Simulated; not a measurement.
# K4Ag2Zr2, r2SCAN: a self-consistent calculation at fixed positions

Program: an electronic-structure code (development build), plane waves with its own PAW datasets. The cell is a known structure type with other elements put in, at an estimated volume. It was generated, and needn't be a real material.

## Input

Lengths are in Å, energies in eV and positions fractional. Keys for the starting density, mixing and convergence are left out.

```yaml
crystal:
  lattice:
    - [5.051761, 4.011408, 0.0]
    - [5.051761, -4.011408, 0.0]
    - [0.0, 0.0, -6.077597]
  atoms:
    - { symbol: K, position: [0.6822, 0.9744, 0.76] }
    - { symbol: K, position: [0.3178, 0.0256, 0.26] }
    - { symbol: K, position: [0.9744, 0.6822, 0.24] }
    - { symbol: K, position: [0.0256, 0.3178, 0.74] }
    - { symbol: Ag, position: [0.5023, 0.5023, 0.0] }
    - { symbol: Ag, position: [0.4977, 0.4977, 0.5] }
    - { symbol: Zr, position: [0.237, 0.763, 0.75] }
    - { symbol: Zr, position: [0.763, 0.237, 0.25] }
kpoints:
  mp_grid: { grid: [3, 3, 3], shift: [0.0, 0.0, 0.0] }
magnetization:
  spin_polarized: false
scf:
  occupations: { method: tetrahedron }
  lower_state_search: "off"
hamiltonian:
  pseudopotentials: { kind: paw }
  xc: r2scan
basis:
  ecutwfc: 500
```

## Result

- Free energy: -29759.2759 eV per cell, -3719.9095 eV per atom (its zero depends on the PAW datasets)
- Valence electrons: 98
- k-points at the start of the run: 8
- Spin: not polarised

Electrons near each atom are the smooth valence density's integral over a sphere (radii in Å: K 1.40, Ag 1.40, Zr 1.40). The spheres may overlap, only waves up to 11 Å⁻¹ are summed, and the values aren't ionic charges.

| Atom | Electrons |
|---|---|
| K 1 | 7.90 |
| K 2 | 7.90 |
| K 3 | 7.90 |
| K 4 | 7.90 |
| Ag 5 | 18.19 |
| Ag 6 | 18.19 |
| Zr 7 | 10.02 |
| Zr 8 | 10.02 |

Long-wave Fourier components of the smooth valence density, as its integral over the cell times exp(-iG·r), in electrons:

| h k l | d, Å | Re | Im |
|---|---|---|---|
| 0 1 0 | 6.283 | -24.2 | 0.00 |
| 1 0 0 | 6.283 | -24.2 | 0.00 |
| 1 1 0 | 5.052 | 35.3 | 0.00 |
| 0 1 1 | 4.368 | -6.56 | 1.32 |
| 0 1 -1 | 4.368 | 6.56 | 1.32 |
| 1 0 1 | 4.368 | 6.56 | 1.32 |
| 1 0 -1 | 4.368 | -6.56 | 1.32 |
| 1 -1 0 | 4.011 | 8.45 | 0.00 |
| 1 1 1 | 3.885 | 0.00 | 0.41 |
| 1 1 -1 | 3.885 | 0.00 | 0.41 |
| 1 -1 1 | 3.348 | -19.1 | 0.00 |
| 1 -1 -1 | 3.348 | 19.1 | 0.00 |
| 0 2 0 | 3.142 | 16.9 | 0.00 |
| 2 0 0 | 3.142 | 16.9 | 0.00 |

This state isn't known to be the ground state.
